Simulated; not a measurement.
# SBeO4Li2SnZn, a composed functional: a self-consistent calculation at fixed positions

Program: an electronic-structure code (development build), plane waves with its own PAW datasets. The cell is a stack of two films. It was generated, and needn't be a real material.

## Input

Lengths are in Å, energies in eV and positions fractional. Keys for the starting density, mixing and convergence are left out.

```yaml
crystal:
  lattice:
    - [4.560783, 0.002339, 0.062156]
    - [2.184006, -3.971926, 0.066725]
    - [0.108519, -0.07556, 7.687502]
  atoms:
    - { symbol: S, position: [0.939528, 0.128978, 0.08894] }
    - { symbol: Be, position: [0.931724, 0.151899, 0.424372] }
    - { symbol: O, position: [0.862434, 0.054744, 0.249811] }
    - { symbol: O, position: [0.209318, 0.252343, 0.092846] }
    - { symbol: O, position: [0.571746, 0.463306, 0.047995] }
    - { symbol: O, position: [0.634759, 0.586885, 0.396979] }
    - { symbol: Li, position: [0.691591, 0.267665, 0.772798] }
    - { symbol: Li, position: [0.017573, 0.623208, 0.572688] }
    - { symbol: Sn, position: [0.378178, 0.947029, 0.690748] }
    - { symbol: Zn, position: [0.067492, 0.627161, 0.914819] }
kpoints:
  mp_grid: { grid: [5, 5, 3], shift: [0.5, 0.0, 0.5] }
magnetization:
  spin_polarized: false
scf:
  occupations: { method: fermi_dirac }
  lower_state_search: "off"
hamiltonian:
  pseudopotentials: { kind: paw }
  xc: { exchange: { slater: 0.8, rpw86: 0.2 }, correlation: vwn5 }
basis:
  ecutwfc: 420
```

## Result

- Free energy: -12820.1059 eV per cell, -1282.0106 eV per atom (its zero depends on the PAW datasets)
- Energy extrapolated to zero smearing: -12820.0868 eV per cell
- Valence electrons: 64
- k-points at the start of the run: 38
- Spin: not polarised

Electrons near each atom are the smooth valence density's integral over a sphere (radii in Å: S 1.32, Be 1.31, O 0.95, Li 1.40, Sn 1.40, Zn 1.40). The spheres may overlap, only waves up to 11 Å⁻¹ are summed, and the values aren't ionic charges.

| Atom | Electrons |
|---|---|
| S 1 | 8.49 |
| Be 2 | 2.94 |
| O 3 | 6.20 |
| O 4 | 5.77 |
| O 5 | 5.69 |
| O 6 | 5.43 |
| Li 7 | 2.91 |
| Li 8 | 2.81 |
| Sn 9 | 12.27 |
| Zn 10 | 11.27 |

Long-wave Fourier components of the smooth valence density, as its integral over the cell times exp(-iG·r), in electrons:

| h k l | d, Å | Re | Im |
|---|---|---|---|
| 0 0 1 | 7.684 | 11.6 | 3.71 |
| 1 0 0 | 3.997 | 3.30 | -2.37 |
| 0 1 0 | 3.973 | -0.85 | 1.17 |
| 1 1 0 | 3.911 | 2.12 | -4.32 |
| 0 0 2 | 3.842 | 0.87 | -4.35 |
| 1 0 1 | 3.568 | 19.7 | -8.59 |
| 0 1 1 | 3.557 | -16.4 | -3.18 |
| 1 1 1 | 3.534 | 1.78 | 0.88 |
| 1 0 -1 | 3.524 | -1.97 | -0.63 |
| 0 1 -1 | 3.502 | 2.12 | -7.62 |
| 1 1 -1 | 3.439 | 2.18 | 19.2 |
| 1 0 2 | 2.791 | -2.40 | 4.20 |
| 0 1 2 | 2.788 | -25.7 | -9.22 |
| 1 1 2 | 2.788 | -9.97 | 5.98 |

This state isn't known to be the ground state.
